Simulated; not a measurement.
# Zn7Zr4Mn2, r2SCAN: a self-consistent calculation at fixed positions

Program: an electronic-structure code (development build), plane waves with its own PAW datasets. The cell is a crystal's, with a point defect. It was generated, and needn't be a real material.

## Input

Lengths are in Å, energies in eV and positions fractional. Keys for the starting density, mixing and convergence are left out.

```yaml
crystal:
  lattice:
    - [0.003158, 4.998975, 4.997477]
    - [5.002355, 0.003813, 4.996823]
    - [5.009942, 5.005908, -0.003774]
  atoms:
    - { symbol: Zn, position: [0.258815, 0.254711, 0.269306] }
    - { symbol: Zn, position: [0.273566, 0.747854, 0.728168] }
    - { symbol: Zn, position: [0.243457, 0.266349, 0.731753] }
    - { symbol: Zn, position: [0.738267, 0.255388, 0.750572] }
    - { symbol: Zn, position: [0.739057, 0.737099, 0.733223] }
    - { symbol: Zn, position: [0.257671, 0.723609, 0.250183] }
    - { symbol: Zn, position: [0.760915, 0.74099, 0.263557] }
    - { symbol: Zr, position: [0.487528, 0.493906, 0.50909] }
    - { symbol: Zr, position: [0.996971, 0.478622, 0.513246] }
    - { symbol: Zr, position: [0.498428, 0.492872, 0.018573] }
    - { symbol: Zr, position: [0.495959, 0.99155, 0.495373] }
    - { symbol: Mn, position: [0.129775, 0.11998, 0.116323] }
    - { symbol: Mn, position: [0.880837, 0.873363, 0.876814] }
kpoints:
  mp_grid: { grid: [3, 3, 3], shift: [0.5, 0.5, 0.0] }
magnetization:
  spin_polarized: false
scf:
  occupations: { method: fermi_dirac, width: 0.0575 }
  lower_state_search: "off"
hamiltonian:
  pseudopotentials: { kind: paw }
  xc: r2scan
basis:
  ecutwfc: 500
```

## Result

- Free energy: -47846.4956 eV per cell, -3680.4997 eV per atom (its zero depends on the PAW datasets)
- Energy extrapolated to zero smearing: -47846.4205 eV per cell
- Valence electrons: 162
- k-points at the start of the run: 14
- Spin: not polarised

Electrons near each atom are the smooth valence density's integral over a sphere (radii in Å: Zn 1.40, Zr 1.40, Mn 1.40). The spheres may overlap, only waves up to 11 Å⁻¹ are summed, and the values aren't ionic charges.

| Atom | Electrons |
|---|---|
| Zn 1 | 11.93 |
| Zn 2 | 11.89 |
| Zn 3 | 11.94 |
| Zn 4 | 11.84 |
| Zn 5 | 11.78 |
| Zn 6 | 11.86 |
| Zn 7 | 11.79 |
| Zr 8 | 10.30 |
| Zr 9 | 10.53 |
| Zr 10 | 10.32 |
| Zr 11 | 10.41 |
| Mn 12 | 14.23 |
| Mn 13 | 14.50 |

Long-wave Fourier components of the smooth valence density, as its integral over the cell times exp(-iG·r), in electrons:

| h k l | d, Å | Re | Im |
|---|---|---|---|
| 0 0 1 | 5.782 | -5.77 | 11.1 |
| 1 1 1 | 5.776 | 8.53 | 11.3 |
| 1 0 0 | 5.771 | -3.25 | -12.2 |
| 0 1 0 | 5.771 | -5.22 | 9.47 |
| 0 1 1 | 5.005 | 11.9 | -0.55 |
| 1 0 1 | 5.000 | -9.34 | 1.95 |
| 1 1 0 | 4.999 | -10.0 | -0.24 |
| 1 1 2 | 3.541 | -15.0 | -5.31 |
| 1 0 -1 | 3.538 | 32.4 | 1.72 |
| 0 1 -1 | 3.537 | 13.9 | -0.22 |
| 1 2 1 | 3.535 | -14.8 | 3.99 |
| 2 1 1 | 3.534 | -32.7 | -0.21 |
| 1 -1 0 | 3.534 | 32.3 | 2.13 |
| 0 1 2 | 3.020 | -18.2 | -6.42 |

This state isn't known to be the ground state.
